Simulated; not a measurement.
# Ta2S6Cu2, ωPBEh: a self-consistent calculation at fixed positions

Program: an electronic-structure code (development build), plane waves with its own PAW datasets. The cell is a known structure type with other elements put in, at an estimated volume. It was generated, and needn't be a real material.

## Input

Lengths are in Å, energies in eV and positions fractional. Keys for the starting density, mixing and convergence are left out.

```yaml
crystal:
  lattice:
    - [3.323099, 0.0, 0.0]
    - [1.66155, -6.921262, 0.0]
    - [0.0, 0.0, -7.628312]
  atoms:
    - { symbol: Ta, position: [0.2621, 0.4758, 0.75] }
    - { symbol: Ta, position: [0.7379, 0.5242, 0.25] }
    - { symbol: S, position: [0.893, 0.214, 0.75] }
    - { symbol: S, position: [0.107, 0.786, 0.25] }
    - { symbol: Cu, position: [0.0, 0.0, 0.5] }
    - { symbol: Cu, position: [0.0, 0.0, 0.0] }
    - { symbol: S, position: [0.672, 0.656, 0.575] }
    - { symbol: S, position: [0.328, 0.344, 0.075] }
    - { symbol: S, position: [0.328, 0.344, 0.425] }
    - { symbol: S, position: [0.672, 0.656, 0.925] }
kpoints:
  mp_grid: { grid: [4, 2, 1], shift: [0, 0, 0] }
magnetization:
  spin_polarized: false
scf:
  occupations: { method: fermi_dirac }
hamiltonian:
  pseudopotentials: { kind: paw }
  xc: wpbeh
basis:
  ecutwfc: 420
```

## Result

The hybrid ran on the mesh above. Its free energy and density were then corrected to a 6×3×3 mesh, by adding the change that a PBE run showed between the two meshes.

- Free energy: -38521.7158 eV per cell, -3852.1716 eV per atom (its zero depends on the PAW datasets)
- Valence electrons: 100
- k-points at the start of the run: 6
- Spin: not polarised

Electrons near each atom are the smooth valence density's integral over a sphere (radii in Å: Ta 1.40, S 1.32, Cu 1.40). The spheres may overlap, only waves up to 11 Å⁻¹ are summed, and the values aren't ionic charges.

| Atom | Electrons |
|---|---|
| Ta 1 | 11.30 |
| Ta 2 | 11.30 |
| S 3 | 5.55 |
| S 4 | 5.55 |
| Cu 5 | 18.22 |
| Cu 6 | 18.22 |
| S 7 | 5.52 |
| S 8 | 5.52 |
| S 9 | 5.52 |
| S 10 | 5.52 |

Long-wave Fourier components of the smooth valence density, as the integral over the cell of the density times exp(-iG·r), in electrons:

| h k l | d, Å | Re | Im |
|---|---|---|---|
| 0 1 0 | 6.921 | 4.72 | 0.00 |
| 0 1 1 | 5.126 | 5.01 | 0.00 |
| 0 1 -1 | 5.126 | -5.01 | 0.00 |
| 0 0 2 | 3.814 | 16.9 | 0.00 |
| 0 2 0 | 3.461 | 34.5 | 0.00 |
| 0 1 2 | 3.341 | 39.4 | 0.00 |
| 0 1 -2 | 3.341 | 39.4 | 0.00 |
| 1 0 0 | 3.231 | 28.2 | 0.00 |
| 1 1 0 | 3.231 | 28.2 | 0.00 |
| 0 2 1 | 3.151 | 3.15 | 0.00 |
| 0 2 -1 | 3.151 | -3.15 | 0.00 |
| 1 0 1 | 2.975 | 5.35 | 0.00 |
| 1 0 -1 | 2.975 | -5.35 | 0.00 |
| 1 1 1 | 2.975 | -5.35 | 0.00 |

This state isn't known to be the ground state.
